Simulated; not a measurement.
# Dy2Ag2, r2SCAN: a self-consistent calculation at fixed positions

Program: an electronic-structure code (development build), plane waves with its own PAW datasets. The cell matches entry 1509296 of the Crystallography Open Database, at 1.046 times its volume per atom.

## Input

Lengths are in Å, energies in eV and positions fractional. Keys for the starting density, mixing and convergence are left out.

```yaml
crystal:
  lattice:
    - [3.66141488, 0.0, 3.66141488]
    - [0.0, 3.66141488, 0.0]
    - [3.66141488, 0.0, -3.66141488]
  atoms:
    - { symbol: Dy, position: [0.0, 0.5, 0.5], spin: 5.0 }
    - { symbol: Dy, position: [0.5, 0.5, 0.0], spin: -5.0 }
    - { symbol: Ag, position: [0.0, 0.0, 0.0], spin: 0.0 }
    - { symbol: Ag, position: [0.5, 0.0, 0.5], spin: 0.0 }
kpoints:
  mp_grid: { grid: [4, 5, 4], shift: [0.5, 0.5, 0.5] }
magnetization:
  spin_polarized: true
scf:
  occupations: { method: fermi_dirac, width: 0.083 }
hamiltonian:
  pseudopotentials: { kind: paw }
  xc: r2scan
basis:
  ecutwfc: 500
```

## Result

- Free energy: -36445.6532 eV per cell, -9111.4133 eV per atom (its zero depends on the PAW datasets)
- Energy extrapolated to zero smearing: -36445.5894 eV per cell
- Valence electrons: 78
- k-points at the start of the run: 40 (the crystal's symmetry wasn't imposed)
- Spin: collinear
- Total spin moment of the cell: about 0.0 μB

Electrons near each atom are the smooth valence density's integral over a sphere (radii in Å: Dy 1.40, Ag 1.40). The spheres may overlap, only waves up to 11 Å⁻¹ are summed, and the values aren't ionic charges. The spin moments are the program's own, from other spheres that don't overlap.

| Atom | Electrons | Spin moment, μB |
|---|---|---|
| Dy 1 | 17.75 | 4.74 |
| Dy 2 | 17.75 | -4.74 |
| Ag 3 | 18.12 | 0.00 |
| Ag 4 | 18.12 | 0.00 |

Long-wave Fourier components of the smooth valence density, as its integral over the cell times exp(-iG·r), in electrons:

| h k l | d, Å | Re | Im |
|---|---|---|---|
| 0 1 0 | 3.661 | 0.32 | 0.00 |
| 1 0 1 | 3.661 | 0.25 | 0.00 |
| 1 0 -1 | 3.661 | 0.25 | 0.00 |
| 0 0 2 | 2.589 | 44.7 | 0.00 |
| 1 1 1 | 2.589 | 44.8 | 0.00 |
| 1 1 -1 | 2.589 | 44.8 | 0.00 |
| 1 -1 1 | 2.589 | 44.8 | 0.00 |
| 1 -1 -1 | 2.589 | 44.8 | 0.00 |
| 2 0 0 | 2.589 | 44.7 | 0.00 |
| 0 1 2 | 2.114 | -0.83 | 0.00 |
| 0 1 -2 | 2.114 | -0.83 | 0.00 |
| 2 1 0 | 2.114 | -0.83 | 0.00 |
| 2 -1 0 | 2.114 | -0.83 | 0.00 |
| 0 2 0 | 1.831 | 30.0 | 0.00 |

This state isn't known to be the ground state. An open f shell has many self-consistent states, and a run often ends in a higher one.
